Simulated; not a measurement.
# Br4S4, PBE with spin-orbit coupling: a self-consistent calculation at fixed positions

Program: an electronic-structure code (development build), plane waves with its own PAW datasets. The cell is strained, with displaced atoms. It was generated, and needn't be a real material.

## Input

Lengths are in Å, energies in eV and positions fractional. Keys for the starting density, mixing and convergence are left out.

```yaml
crystal:
  lattice:
    - [-13.343989, -0.032406, -0.008369]
    - [-0.006526, -3.370967, 2.613038]
    - [0.00978, 3.339281, 2.572031]
  atoms:
    - { symbol: Br, position: [0.837355, 0.92389, 0.081355] }
    - { symbol: Br, position: [0.166503, 0.073379, 0.940441] }
    - { symbol: Br, position: [0.653978, 0.437832, 0.56284] }
    - { symbol: Br, position: [0.346341, 0.534837, 0.450193] }
    - { symbol: S, position: [0.961086, 0.215228, 0.444839] }
    - { symbol: S, position: [0.045695, 0.425287, 0.206015] }
    - { symbol: S, position: [0.548401, 0.665747, 0.901188] }
    - { symbol: S, position: [0.445855, 0.915878, 0.689551] }
kpoints:
  mp_grid: { grid: [2, 4, 5], shift: [0.5, 0.0, 0.0] }
magnetization:
  noncollinear: true
  spin_orbit: true
scf:
  occupations: { method: fermi_dirac, width: 0.0163 }
hamiltonian:
  pseudopotentials: { kind: paw_fr }
  xc: pbe
basis:
  ecutwfc: 420
```

## Result

- Free energy: -14741.9511 eV per cell, -1842.7439 eV per atom (its zero depends on the PAW datasets)
- Energy extrapolated to zero smearing: -14741.9511 eV per cell
- Valence electrons: 52
- k-points at the start of the run: 20
- Spin: spinor wavefunctions, with every site's spin moment under 0.01 μB

Electrons near each atom are the smooth valence density's integral over a sphere (radii in Å: Br 1.40, S 1.32). The spheres may overlap, only waves up to 11 Å⁻¹ are summed, and the values aren't ionic charges.

| Atom | Electrons |
|---|---|
| Br 1 | 5.99 |
| Br 2 | 6.03 |
| Br 3 | 6.22 |
| Br 4 | 6.15 |
| S 5 | 5.48 |
| S 6 | 5.53 |
| S 7 | 5.55 |
| S 8 | 5.44 |

Long-wave Fourier components of the smooth valence density, as its integral over the cell times exp(-iG·r), in electrons:

| h k l | d, Å | Re | Im |
|---|---|---|---|
| 1 0 0 | 13.344 | -0.60 | -0.50 |
| 2 0 0 | 6.672 | 6.90 | 0.09 |
| 3 0 0 | 4.448 | 0.66 | -0.28 |
| 0 1 0 | 4.127 | -1.63 | -0.79 |
| 0 0 1 | 4.079 | -1.05 | 0.57 |
| 1 1 0 | 3.945 | 3.51 | -9.43 |
| 1 -1 0 | 3.941 | 5.80 | 8.76 |
| 1 0 -1 | 3.905 | 3.69 | 9.99 |
| 1 0 1 | 3.896 | 4.70 | -9.83 |
| 2 1 0 | 3.513 | -5.18 | 3.93 |
| 2 -1 0 | 3.507 | 2.06 | 4.32 |
| 2 0 -1 | 3.486 | -4.45 | -4.36 |
| 2 0 1 | 3.474 | 1.65 | -3.69 |
| 0 1 -1 | 3.355 | 11.0 | 1.05 |

This state isn't known to be the ground state.
